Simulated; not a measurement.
# LaNi2Sn2, HSE06: a self-consistent calculation at fixed positions

Program: an electronic-structure code (development build), plane waves with its own PAW datasets. The cell is a known structure type with other elements put in, then strained and with its atoms displaced. It was generated, and needn't be a real material.

## Input

Lengths are in Å, energies in eV and positions fractional. Keys for the starting density, mixing and convergence are left out.

```yaml
crystal:
  lattice:
    - [0.053214, 4.374988, -0.050551]
    - [4.306193, 0.053214, -0.005069]
    - [2.185776, 2.274663, -5.191097]
  atoms:
    - { symbol: La, position: [0.063135, 0.025195, 0.957147], spin: 0.0 }
    - { symbol: Ni, position: [0.658306, 0.241516, 0.491008], spin: 1.4 }
    - { symbol: Ni, position: [0.330266, 0.781624, 0.469407], spin: 1.4 }
    - { symbol: Sn, position: [0.346473, 0.390976, 0.251123], spin: 0.0 }
    - { symbol: Sn, position: [0.583956, 0.618282, 0.743806], spin: 0.0 }
  symmetry: { detect: false, time_reversal: true }
kpoints:
  mp_grid: { grid: [3, 3, 2], shift: [0, 0, 0] }
magnetization:
  spin_polarized: true
scf:
  occupations: { method: cold, width: 0.0284 }
hamiltonian:
  pseudopotentials: { kind: paw }
  xc: hse06
basis:
  ecutwfc: 420
```

## Result

The hybrid ran on the mesh above. Its free energy and density were then corrected to a 5×5×4 mesh, by adding the change that a PBE run showed between the two meshes.

- Free energy: -29987.9387 eV per cell, -5997.5877 eV per atom (its zero depends on the PAW datasets)
- Valence electrons: 75
- k-points at the start of the run: 10
- Spin: collinear
- Total spin moment of the cell: about 0.2 μB

Electrons near each atom are the smooth valence density's integral over a sphere (radii in Å: La 1.40, Ni 1.38, Sn 1.40). The spheres may overlap, only waves up to 11 Å⁻¹ are summed, and the values aren't ionic charges. The spin moments are the program's own, from other spheres that don't overlap.

| Atom | Electrons | Spin moment, μB |
|---|---|---|
| La 1 | 8.23 | 0.01 |
| Ni 2 | 17.99 | 0.18 |
| Ni 3 | 18.02 | 0.11 |
| Sn 4 | 12.66 | 0.00 |
| Sn 5 | 12.71 | 0.00 |

Long-wave Fourier components of the smooth valence density, as its integral over the cell times exp(-iG·r), in electrons:

| h k l | d, Å | Re | Im |
|---|---|---|---|
| 0 0 1 | 5.162 | -25.6 | -2.05 |
| 1 0 1 | 4.061 | 6.80 | -1.68 |
| 1 0 0 | 3.994 | -24.8 | -6.11 |
| 0 1 1 | 3.976 | -8.69 | 0.73 |
| 0 1 0 | 3.971 | -5.47 | -0.76 |
| 1 1 1 | 3.106 | -2.63 | 0.22 |
| 1 -1 0 | 3.031 | -5.27 | 0.37 |
| 1 0 2 | 2.736 | 4.47 | 0.41 |
| 0 1 2 | 2.691 | 14.3 | 1.19 |
| 0 1 -1 | 2.686 | 7.84 | -0.80 |
| 1 1 2 | 2.683 | 22.7 | 4.13 |
| 1 0 -1 | 2.674 | 27.2 | -1.17 |
| 1 1 0 | 2.641 | 24.3 | -2.02 |
| 1 -1 1 | 2.631 | 26.5 | 5.69 |

This state isn't known to be the ground state.
